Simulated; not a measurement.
# CH4, r2SCAN: a self-consistent calculation at fixed positions

Program: an electronic-structure code (development build), plane waves with its own PAW datasets. The system is an isolated atom, molecule or cluster in a periodic box.

## Input

Lengths are in Å, energies in eV and positions fractional. Keys for the starting density, mixing and convergence are left out.

```yaml
crystal:
  lattice:
    - [11.517153, 0.0, 0.0]
    - [0.0, 11.78943, 0.0]
    - [0.0, 0.0, 11.672127]
  atoms:
    - { symbol: C, position: [0.505985289, 0.505981268, 0.504993168] }
    - { symbol: H, position: [0.562588655, 0.511119325, 0.568396261] }
    - { symbol: H, position: [0.437411345, 0.427309344, 0.534799458] }
    - { symbol: H, position: [0.467972276, 0.572690656, 0.479475025] }
    - { symbol: H, position: [0.545088718, 0.466217118, 0.431603739] }
kpoints:
  mp_grid: { grid: [1, 1, 1], shift: [0.0, 0.0, 0.0] }
magnetization:
  spin_polarized: false
scf:
  occupations: { method: fixed }
  lower_state_search: "off"
hamiltonian:
  pseudopotentials: { kind: paw }
  xc: r2scan
basis:
  ecutwfc: 500
```

## Result

- Free energy: -315.6172 eV per cell, -63.1234 eV per atom (its zero depends on the PAW datasets)
- Valence electrons: 8
- k-points at the start of the run: 1
- Spin: not polarised

Electrons near each atom are the smooth valence density's integral over a sphere (radii in Å: C 1.06, H 0.66). The spheres may overlap, only waves up to 11 Å⁻¹ are summed, and the values aren't ionic charges.

| Atom | Electrons |
|---|---|
| C 1 | 4.73 |
| H 2 | 1.01 |
| H 3 | 0.70 |
| H 4 | 1.08 |
| H 5 | 0.90 |

Long-wave Fourier components of the smooth valence density, as its integral over the cell times exp(-iG·r), in electrons:

| h k l | d, Å | Re | Im |
|---|---|---|---|
| 0 1 0 | 11.789 | -7.54 | 0.00 |
| 0 0 1 | 11.672 | -7.55 | 0.21 |
| 1 0 0 | 11.517 | -7.53 | 0.21 |
| 0 1 1 | 8.295 | 7.14 | -0.23 |
| 0 1 -1 | 8.295 | 7.09 | 0.18 |
| 1 1 0 | 8.238 | 7.05 | -0.28 |
| 1 -1 0 | 8.238 | 7.16 | -0.22 |
| 1 0 1 | 8.198 | 7.13 | -0.35 |
| 1 0 -1 | 8.198 | 7.10 | 0.02 |
| 1 1 1 | 6.731 | -6.69 | 0.35 |
| 1 1 -1 | 6.731 | -6.63 | 0.14 |
| 1 -1 1 | 6.731 | -6.75 | 0.40 |
| 1 -1 -1 | 6.731 | -6.77 | -0.08 |
| 0 2 0 | 5.895 | 6.32 | -0.02 |

This state isn't known to be the ground state.
